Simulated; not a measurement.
# Mo4Fe8, a composed functional: a self-consistent calculation at fixed positions

Program: an electronic-structure code (development build), plane waves with its own PAW datasets. The cell is strained, with displaced atoms. It was generated, and needn't be a real material.

## Input

Lengths are in Å, energies in eV and positions fractional. Keys for the starting density, mixing and convergence are left out.

```yaml
crystal:
  lattice:
    - [4.619447, -0.044547, -0.004894]
    - [-2.348302, 3.899171, 0.101847]
    - [-0.008134, 0.190744, 7.845625]
  atoms:
    - { symbol: Mo, position: [0.335174, 0.67313, 0.569212] }
    - { symbol: Mo, position: [0.6646, 0.322626, 0.075675] }
    - { symbol: Mo, position: [0.332342, 0.666721, 0.927365] }
    - { symbol: Mo, position: [0.658774, 0.337634, 0.421926] }
    - { symbol: Fe, position: [0.00279, 0.001295, 0.500763] }
    - { symbol: Fe, position: [0.002455, 0.003359, 0.000831] }
    - { symbol: Fe, position: [0.177728, 0.340945, 0.240506] }
    - { symbol: Fe, position: [0.834198, 0.170071, 0.75344] }
    - { symbol: Fe, position: [0.658276, 0.823865, 0.248482] }
    - { symbol: Fe, position: [0.842306, 0.670519, 0.747588] }
    - { symbol: Fe, position: [0.16652, 0.818287, 0.242631] }
    - { symbol: Fe, position: [0.343571, 0.164479, 0.754112] }
kpoints:
  mp_grid: { grid: [5, 5, 3], shift: [0.5, 0.5, 0.5] }
magnetization:
  spin_polarized: false
scf:
  occupations: { method: fermi_dirac, width: 0.0231 }
  lower_state_search: "off"
hamiltonian:
  pseudopotentials: { kind: paw }
  xc: { exchange: slater, correlation: pbe }
basis:
  ecutwfc: 420
```

## Result

- Free energy: -54326.5840 eV per cell, -4527.2153 eV per atom (its zero depends on the PAW datasets)
- Energy extrapolated to zero smearing: -54326.5632 eV per cell
- Valence electrons: 184
- k-points at the start of the run: 38
- Spin: not polarised

Electrons near each atom are the smooth valence density's integral over a sphere (radii in Å: Mo 1.40, Fe 1.40). The spheres may overlap, only waves up to 11 Å⁻¹ are summed, and the values aren't ionic charges.

| Atom | Electrons |
|---|---|
| Mo 1 | 12.77 |
| Mo 2 | 12.87 |
| Mo 3 | 12.84 |
| Mo 4 | 12.81 |
| Fe 5 | 16.43 |
| Fe 6 | 16.56 |
| Fe 7 | 16.75 |
| Fe 8 | 16.63 |
| Fe 9 | 16.73 |
| Fe 10 | 16.68 |
| Fe 11 | 16.69 |
| Fe 12 | 16.66 |

Long-wave Fourier components of the smooth valence density, as its integral over the cell times exp(-iG·r), in electrons:

| h k l | d, Å | Re | Im |
|---|---|---|---|
| 0 0 1 | 7.838 | 2.21 | -0.83 |
| 1 -1 0 | 4.002 | 17.4 | -0.62 |
| 1 0 0 | 3.933 | 17.7 | -1.48 |
| 0 0 2 | 3.919 | -28.7 | -2.00 |
| 0 1 0 | 3.873 | 18.2 | 0.99 |
| 1 -1 -1 | 3.603 | -9.59 | 1.68 |
| 1 0 1 | 3.550 | -7.74 | 0.80 |
| 0 1 1 | 3.543 | 9.27 | 1.19 |
| 1 -1 1 | 3.526 | 8.16 | 0.42 |
| 1 0 -1 | 3.482 | 9.33 | -2.83 |
| 0 1 -1 | 3.405 | -8.01 | -4.08 |
| 1 -1 -2 | 2.838 | 3.70 | 0.84 |
| 0 1 2 | 2.826 | 5.53 | -0.95 |
| 1 0 2 | 2.810 | 2.16 | -2.41 |

This state isn't known to be the ground state.
